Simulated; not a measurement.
# Si2N4Lu6, PBEsol: a self-consistent calculation at fixed positions

Program: an electronic-structure code (development build), plane waves with its own PAW datasets. The cell is a known structure type with other elements put in, at an estimated volume. It was generated, and needn't be a real material.

## Input

Lengths are in Å, energies in eV and positions fractional. Keys for the starting density, mixing and convergence are left out.

```yaml
crystal:
  lattice:
    - [5.685913, 0.0, 0.0]
    - [0.0, 5.685913, 0.0]
    - [0.0, 0.0, 6.439831]
  atoms:
    - { symbol: Si, position: [0.0, 0.0, 0.0] }
    - { symbol: Si, position: [0.5, 0.5, 0.5] }
    - { symbol: "N", position: [0.2962, 0.2962, 0.5] }
    - { symbol: "N", position: [0.2038, 0.7962, 0.0] }
    - { symbol: "N", position: [0.7038, 0.7038, 0.5] }
    - { symbol: "N", position: [0.7962, 0.2038, 0.0] }
    - { symbol: Lu, position: [0.0, 0.5, 0.25] }
    - { symbol: Lu, position: [0.0, 0.5, 0.75] }
    - { symbol: Lu, position: [0.5, 0.0, 0.25] }
    - { symbol: Lu, position: [0.5, 0.0, 0.75] }
    - { symbol: Lu, position: [0.0, 0.0, 0.5] }
    - { symbol: Lu, position: [0.5, 0.5, 0.0] }
kpoints:
  mp_grid: { grid: [3, 3, 3], shift: [0.0, 0.0, 0.5] }
magnetization:
  spin_polarized: false
scf:
  occupations: { method: fermi_dirac, width: 0.0175 }
  lower_state_search: "off"
hamiltonian:
  pseudopotentials: { kind: paw }
  xc: pbesol
basis:
  ecutwfc: 420
```

## Result

- Free energy: -90432.0888 eV per cell, -7536.0074 eV per atom (its zero depends on the PAW datasets)
- Energy extrapolated to zero smearing: -90432.0868 eV per cell
- Valence electrons: 178
- k-points at the start of the run: 6
- Spin: not polarised

Electrons near each atom are the smooth valence density's integral over a sphere (radii in Å: Si 1.40, N 1.02, Lu 1.40). The spheres may overlap, only waves up to 11 Å⁻¹ are summed, and the values aren't ionic charges.

| Atom | Electrons |
|---|---|
| Si 1 | 4.97 |
| Si 2 | 4.97 |
| N 3 | 4.95 |
| N 4 | 4.95 |
| N 5 | 4.95 |
| N 6 | 4.95 |
| Lu 7 | 22.89 |
| Lu 8 | 22.89 |
| Lu 9 | 22.89 |
| Lu 10 | 22.89 |
| Lu 11 | 23.02 |
| Lu 12 | 23.02 |

Long-wave Fourier components of the smooth valence density, as its integral over the cell times exp(-iG·r), in electrons:

| h k l | d, Å | Re | Im |
|---|---|---|---|
| 0 1 1 | 4.262 | -31.6 | 0.00 |
| 0 1 -1 | 4.262 | -31.6 | 0.00 |
| 1 0 1 | 4.262 | -31.6 | 0.00 |
| 1 0 -1 | 4.262 | -31.6 | 0.00 |
| 1 1 0 | 4.021 | -34.3 | 0.00 |
| 1 -1 0 | 4.021 | -34.3 | 0.00 |
| 1 1 1 | 3.410 | 13.6 | 0.00 |
| 1 1 -1 | 3.410 | 13.6 | 0.00 |
| 1 -1 1 | 3.410 | -13.6 | 0.00 |
| 1 -1 -1 | 3.410 | -13.6 | 0.00 |
| 0 0 2 | 3.220 | -18.7 | 0.00 |
| 0 2 0 | 2.843 | 90.3 | 0.00 |
| 2 0 0 | 2.843 | 90.3 | 0.00 |
| 1 2 0 | 2.543 | 6.02 | 0.00 |

This state isn't known to be the ground state.
